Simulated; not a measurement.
# Si2LuRu2, PBE: a self-consistent calculation at fixed positions

Program: an electronic-structure code (development build), plane waves with its own PAW datasets. The cell is a known structure type with other elements put in, then strained and with its atoms displaced. It was generated, and needn't be a real material.

## Input

Lengths are in Å, energies in eV and positions fractional. Keys for the starting density, mixing and convergence are left out.

```yaml
crystal:
  lattice:
    - [-0.009892, 4.239403, -0.059116]
    - [4.208283, -0.009892, -0.022687]
    - [2.126725, 2.18649, -4.691376]
  atoms:
    - { symbol: Si, position: [0.383846, 0.377768, 0.251075] }
    - { symbol: Si, position: [0.643581, 0.630995, 0.729821] }
    - { symbol: Lu, position: [0.99714, 0.998791, 0.003528] }
    - { symbol: Ru, position: [0.755025, 0.244067, 0.502929] }
    - { symbol: Ru, position: [0.247327, 0.749063, 0.508899] }
kpoints:
  mp_grid: { grid: [5, 5, 4], shift: [0.0, 0.0, 0.0] }
magnetization:
  spin_polarized: false
scf:
  occupations: { method: fermi_dirac }
  lower_state_search: "off"
hamiltonian:
  pseudopotentials: { kind: paw }
  xc: pbe
basis:
  ecutwfc: 420
```

## Result

- Free energy: -27765.6010 eV per cell, -5553.1202 eV per atom (its zero depends on the PAW datasets)
- Energy extrapolated to zero smearing: -27765.5632 eV per cell
- Valence electrons: 65
- k-points at the start of the run: 51
- Spin: not polarised

Electrons near each atom are the smooth valence density's integral over a sphere (radii in Å: Si 1.40, Lu 1.40, Ru 1.40). The spheres may overlap, only waves up to 11 Å⁻¹ are summed, and the values aren't ionic charges.

| Atom | Electrons |
|---|---|
| Si 1 | 3.86 |
| Si 2 | 4.07 |
| Lu 3 | 22.80 |
| Ru 4 | 15.46 |
| Ru 5 | 15.46 |

Long-wave Fourier components of the smooth valence density, as its integral over the cell times exp(-iG·r), in electrons:

| h k l | d, Å | Re | Im |
|---|---|---|---|
| 0 0 1 | 4.649 | -5.23 | 0.48 |
| 1 0 1 | 3.900 | 16.8 | -0.01 |
| 0 1 1 | 3.850 | 16.1 | -0.36 |
| 0 1 0 | 3.817 | 17.1 | 0.23 |
| 1 0 0 | 3.814 | 17.4 | 0.57 |
| 1 -1 0 | 2.994 | -0.04 | 0.61 |
| 1 1 1 | 2.979 | -0.05 | 0.38 |
| 1 1 2 | 2.541 | 31.5 | -1.25 |
| 1 0 2 | 2.537 | 16.1 | -0.37 |
| 1 -1 1 | 2.531 | 31.4 | -1.23 |
| 0 1 2 | 2.509 | 17.0 | -0.53 |
| 1 -1 -1 | 2.502 | 31.0 | 0.63 |
| 0 1 -1 | 2.482 | 16.0 | 0.39 |
| 1 1 0 | 2.476 | 30.7 | 0.61 |

This state isn't known to be the ground state.
